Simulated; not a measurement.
# F6Br2, PBE: a self-consistent calculation at fixed positions

Program: an electronic-structure code (development build), plane waves with its own PAW datasets. The cell is strained, with displaced atoms. It was generated, and needn't be a real material.

## Input

Lengths are in Å, energies in eV and positions fractional. Keys for the starting density, mixing and convergence are left out.

```yaml
crystal:
  lattice:
    - [2.647663, 3.64658, -0.000921]
    - [2.657971, -3.65408, -0.003529]
    - [0.005546, -0.002365, -6.62267]
  atoms:
    - { symbol: F, position: [0.084785, 0.883887, 0.020902] }
    - { symbol: F, position: [0.884953, 0.115954, 0.530212] }
    - { symbol: F, position: [0.660499, 0.441275, 0.733128] }
    - { symbol: F, position: [0.432273, 0.590235, 0.27957] }
    - { symbol: F, position: [0.247186, 0.753283, 0.704095] }
    - { symbol: F, position: [0.752603, 0.218616, 0.241023] }
    - { symbol: Br, position: [0.314485, 0.61939, 0.958958] }
    - { symbol: Br, position: [0.680564, 0.346403, 0.447666] }
kpoints:
  mp_grid: { grid: [4, 4, 3], shift: [0.0, 0.5, 0.5] }
magnetization:
  spin_polarized: false
scf:
  occupations: { method: methfessel_paxton, width: 0.0735 }
  lower_state_search: "off"
hamiltonian:
  pseudopotentials: { kind: paw }
  xc: pbe
basis:
  ecutwfc: 420
```

## Result

- Free energy: -10404.8431 eV per cell, -1300.6054 eV per atom (its zero depends on the PAW datasets)
- Energy extrapolated to zero smearing: -10404.8431 eV per cell
- Valence electrons: 56
- k-points at the start of the run: 24
- Spin: not polarised

Electrons near each atom are the smooth valence density's integral over a sphere (radii in Å: F 0.96, Br 1.40). The spheres may overlap, only waves up to 11 Å⁻¹ are summed, and the values aren't ionic charges.

| Atom | Electrons |
|---|---|
| F 1 | 6.60 |
| F 2 | 6.78 |
| F 3 | 6.66 |
| F 4 | 6.63 |
| F 5 | 6.62 |
| F 6 | 6.92 |
| Br 7 | 6.18 |
| Br 8 | 8.21 |

Long-wave Fourier components of the smooth valence density, as its integral over the cell times exp(-iG·r), in electrons:

| h k l | d, Å | Re | Im |
|---|---|---|---|
| 0 0 1 | 6.623 | -3.37 | -0.12 |
| 0 1 0 | 4.298 | -5.81 | 0.67 |
| 1 0 0 | 4.286 | -2.17 | 3.63 |
| 1 -1 0 | 3.650 | -7.57 | 0.64 |
| 0 1 1 | 3.608 | -5.28 | 8.82 |
| 0 1 -1 | 3.602 | 7.31 | 11.5 |
| 1 0 1 | 3.600 | 6.72 | -8.17 |
| 1 0 -1 | 3.597 | -2.62 | -13.0 |
| 0 0 2 | 3.311 | -5.52 | -3.01 |
| 1 -1 -1 | 3.198 | -6.23 | -4.00 |
| 1 -1 1 | 3.196 | 10.3 | -7.47 |
| 1 1 0 | 2.653 | 32.1 | -1.50 |
| 0 1 2 | 2.625 | 13.0 | -4.52 |
| 1 0 2 | 2.622 | 12.8 | -7.03 |

This state isn't known to be the ground state.
